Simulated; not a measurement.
# SnMn3N, r2SCAN: a self-consistent calculation at fixed positions

Program: an electronic-structure code (development build), plane waves with its own PAW datasets. The cell is strained, with displaced atoms. It was generated, and needn't be a real material.

## Input

Lengths are in Å, energies in eV and positions fractional. Keys for the starting density, mixing and convergence are left out.

```yaml
crystal:
  lattice:
    - [3.872802, -0.063659, 0.097304]
    - [-0.063659, 3.974124, 0.026407]
    - [0.097304, 0.026407, 3.947664]
  atoms:
    - { symbol: Sn, position: [0.967648, 0.034731, 0.029698] }
    - { symbol: Mn, position: [0.956578, 0.515102, 0.464267] }
    - { symbol: Mn, position: [0.480742, 0.019199, 0.496303] }
    - { symbol: Mn, position: [0.469809, 0.488719, 0.00689] }
    - { symbol: "N", position: [0.470326, 0.50346, 0.507766] }
kpoints:
  mp_grid: { grid: [5, 5, 5], shift: [0.0, 0.5, 0.0] }
magnetization:
  spin_polarized: false
scf:
  occupations: { method: cold, width: 0.0126 }
  lower_state_search: "off"
hamiltonian:
  pseudopotentials: { kind: paw }
  xc: r2scan
basis:
  ecutwfc: 500
```

## Result

- Free energy: -18133.8571 eV per cell, -3626.7714 eV per atom (its zero depends on the PAW datasets)
- Energy extrapolated to zero smearing: -18133.8572 eV per cell
- Valence electrons: 64
- k-points at the start of the run: 63
- Spin: not polarised

Electrons near each atom are the smooth valence density's integral over a sphere (radii in Å: Sn 1.40, Mn 1.40, N 1.02). The spheres may overlap, only waves up to 11 Å⁻¹ are summed, and the values aren't ionic charges.

| Atom | Electrons |
|---|---|
| Sn 1 | 12.54 |
| Mn 2 | 15.18 |
| Mn 3 | 15.04 |
| Mn 4 | 15.07 |
| N 5 | 5.15 |

Long-wave Fourier components of the smooth valence density, as its integral over the cell times exp(-iG·r), in electrons:

| h k l | d, Å | Re | Im |
|---|---|---|---|
| 0 1 0 | 3.972 | -6.17 | -3.28 |
| 0 0 1 | 3.944 | -5.80 | -5.18 |
| 1 0 0 | 3.868 | -6.18 | 0.83 |
| 1 0 1 | 2.833 | 2.02 | -4.32 |
| 0 1 1 | 2.819 | 0.11 | -1.26 |
| 1 -1 0 | 2.818 | 0.95 | -1.05 |
| 0 1 -1 | 2.779 | 0.40 | -3.01 |
| 1 1 0 | 2.727 | 0.46 | 1.20 |
| 1 0 -1 | 2.695 | 0.23 | 1.73 |
| 1 -1 1 | 2.322 | 27.6 | 8.78 |
| 1 1 1 | 2.292 | 28.2 | 3.86 |
| 1 -1 -1 | 2.265 | 27.4 | 7.21 |
| 1 1 -1 | 2.197 | 27.6 | 2.36 |
| 0 2 0 | 1.986 | 28.6 | -4.43 |

This state isn't known to be the ground state.
